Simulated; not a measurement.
# Mn2Rh2Ge2, PBE: a self-consistent calculation at fixed positions

Program: an electronic-structure code (development build), plane waves with its own PAW datasets. The cell is a known structure type with other elements put in, then strained and with its atoms displaced. It was generated, and needn't be a real material.

## Input

Lengths are in Å, energies in eV and positions fractional. Keys for the starting density, mixing and convergence are left out.

```yaml
crystal:
  lattice:
    - [3.888087, 0.050099, 0.035288]
    - [0.050099, 3.920611, 0.035503]
    - [0.061707, 0.062083, 6.912719]
  atoms:
    - { symbol: Mn, position: [0.973696, 0.000593, 0.987348] }
    - { symbol: Mn, position: [0.525938, 0.504839, 0.990589] }
    - { symbol: Rh, position: [0.004325, 0.469085, 0.189201] }
    - { symbol: Rh, position: [0.515567, 0.016524, 0.816274] }
    - { symbol: Ge, position: [0.970721, 0.489724, 0.683792] }
    - { symbol: Ge, position: [0.51173, 0.991796, 0.322963] }
kpoints:
  mp_grid: { grid: [5, 5, 3], shift: [0.5, 0.5, 0.5] }
magnetization:
  spin_polarized: false
scf:
  occupations: { method: fermi_dirac }
  lower_state_search: "off"
hamiltonian:
  pseudopotentials: { kind: paw }
  xc: pbe
basis:
  ecutwfc: 420
```

## Result

- Free energy: -29190.3707 eV per cell, -4865.0618 eV per atom (its zero depends on the PAW datasets)
- Energy extrapolated to zero smearing: -29190.2209 eV per cell
- Valence electrons: 92
- k-points at the start of the run: 38
- Spin: not polarised

Electrons near each atom are the smooth valence density's integral over a sphere (radii in Å: Mn 1.40, Rh 1.40, Ge 1.40). The spheres may overlap, only waves up to 11 Å⁻¹ are summed, and the values aren't ionic charges.

| Atom | Electrons |
|---|---|
| Mn 1 | 15.21 |
| Mn 2 | 15.14 |
| Rh 3 | 16.37 |
| Rh 4 | 16.64 |
| Ge 5 | 12.65 |
| Ge 6 | 12.56 |

Long-wave Fourier components of the smooth valence density, as the integral over the cell of the density times exp(-iG·r), in electrons:

| h k l | d, Å | Re | Im |
|---|---|---|---|
| 0 0 1 | 6.911 | 28.8 | 1.93 |
| 0 1 0 | 3.919 | 0.15 | -3.63 |
| 1 0 0 | 3.887 | -0.07 | 7.60 |
| 0 0 2 | 3.455 | -7.39 | 4.23 |
| 0 1 1 | 3.435 | 0.09 | 2.03 |
| 1 0 1 | 3.413 | -2.57 | 0.00 |
| 0 1 -1 | 3.384 | -0.05 | -3.98 |
| 1 0 -1 | 3.362 | 2.71 | 5.75 |
| 1 1 0 | 2.796 | -18.3 | -2.03 |
| 1 -1 0 | 2.725 | -18.0 | 2.52 |
| 0 1 2 | 2.615 | -0.44 | 29.6 |
| 1 1 1 | 2.615 | 17.7 | 2.24 |
| 1 0 2 | 2.605 | -1.66 | -25.3 |
| 0 1 -2 | 2.570 | 2.21 | -24.6 |

This state isn't known to be the ground state. Spin polarisation was switched off, and a magnetic state may lie much lower.
